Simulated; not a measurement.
# Sb12Pd2Zn2, PBE: a self-consistent calculation at fixed positions

Program: an electronic-structure code (development build), plane waves with its own PAW datasets. The cell is a slab in vacuum. It was generated, and needn't be a real material.

## Input

Lengths are in Å, energies in eV and positions fractional. Keys for the starting density, mixing and convergence are left out.

```yaml
crystal:
  lattice:
    - [6.461118, 0.0, 0.0]
    - [-3.274139, -6.372931, 0.0]
    - [0.0, 0.0, 20.708588]
  atoms:
    - { symbol: Sb, position: [0.39551, 0.651607, 0.118553] }
    - { symbol: Sb, position: [0.728293, 0.382965, 0.376765] }
    - { symbol: Sb, position: [0.938692, 0.758587, 0.017866] }
    - { symbol: Sb, position: [0.26696, 0.488151, 0.278521] }
    - { symbol: Sb, position: [0.865033, 0.574506, 0.1912] }
    - { symbol: Sb, position: [0.198683, 0.312481, 0.448611] }
    - { symbol: Sb, position: [0.826338, 0.168971, 0.054739] }
    - { symbol: Sb, position: [0.155826, 0.898159, 0.312406] }
    - { symbol: Sb, position: [0.285555, 0.071334, 0.152609] }
    - { symbol: Sb, position: [0.625815, 0.810309, 0.410104] }
    - { symbol: Sb, position: [0.680069, 0.972891, 0.238441] }
    - { symbol: Sb, position: [0.012281, 0.708779, 0.497811] }
    - { symbol: Pd, position: [0.268812, 0.771446, 0.215743] }
    - { symbol: Pd, position: [0.605625, 0.508737, 0.473958] }
    - { symbol: Zn, position: [0.615362, 0.4128, 0.084838] }
    - { symbol: Zn, position: [0.943274, 0.137573, 0.340956] }
kpoints:
  mp_grid: { grid: [3, 3, 1], shift: [0.0, 0.0, 0.0] }
magnetization:
  spin_polarized: false
scf:
  occupations: { method: fermi_dirac }
  lower_state_search: "off"
hamiltonian:
  pseudopotentials: { kind: paw }
  xc: pbe
basis:
  ecutwfc: 420
```

## Result

- Free energy: -98387.9689 eV per cell, -6149.2481 eV per atom (its zero depends on the PAW datasets)
- Energy extrapolated to zero smearing: -98387.7570 eV per cell
- Valence electrons: 240
- k-points at the start of the run: 5
- Spin: not polarised

Electrons near each atom are the smooth valence density's integral over a sphere (radii in Å: Sb 1.40, Pd 1.40, Zn 1.40). The spheres may overlap, only waves up to 11 Å⁻¹ are summed, and the values aren't ionic charges.

| Atom | Electrons |
|---|---|
| Sb 1 | 13.01 |
| Sb 2 | 12.98 |
| Sb 3 | 12.84 |
| Sb 4 | 13.08 |
| Sb 5 | 13.09 |
| Sb 6 | 13.06 |
| Sb 7 | 12.84 |
| Sb 8 | 13.06 |
| Sb 9 | 12.99 |
| Sb 10 | 13.00 |
| Sb 11 | 13.09 |
| Sb 12 | 13.00 |
| Pd 13 | 18.24 |
| Pd 14 | 17.74 |
| Zn 15 | 11.25 |
| Zn 16 | 11.41 |

Long-wave Fourier components of the smooth valence density, as its integral over the cell times exp(-iG·r), in electrons:

| h k l | d, Å | Re | Im |
|---|---|---|---|
| 0 0 1 | 20.709 | -15.7 | -145 |
| 0 0 2 | 10.354 | 6.63 | -1.58 |
| 0 0 3 | 6.903 | -21.2 | -36.0 |
| 0 1 0 | 6.373 | -19.4 | 28.3 |
| 0 1 1 | 6.091 | 34.7 | 2.75 |
| 0 1 -1 | 6.091 | 1.60 | 3.67 |
| 1 -1 0 | 5.779 | 3.15 | -12.8 |
| 1 0 0 | 5.747 | 7.09 | 7.21 |
| 1 -1 1 | 5.566 | -15.9 | 8.51 |
| 1 -1 -1 | 5.566 | -25.7 | -15.9 |
| 1 0 1 | 5.538 | -9.67 | 2.03 |
| 1 0 -1 | 5.538 | 10.2 | -2.15 |
| 0 1 2 | 5.427 | -14.3 | -7.90 |
| 0 1 -2 | 5.427 | -40.5 | -10.5 |

This state isn't known to be the ground state.
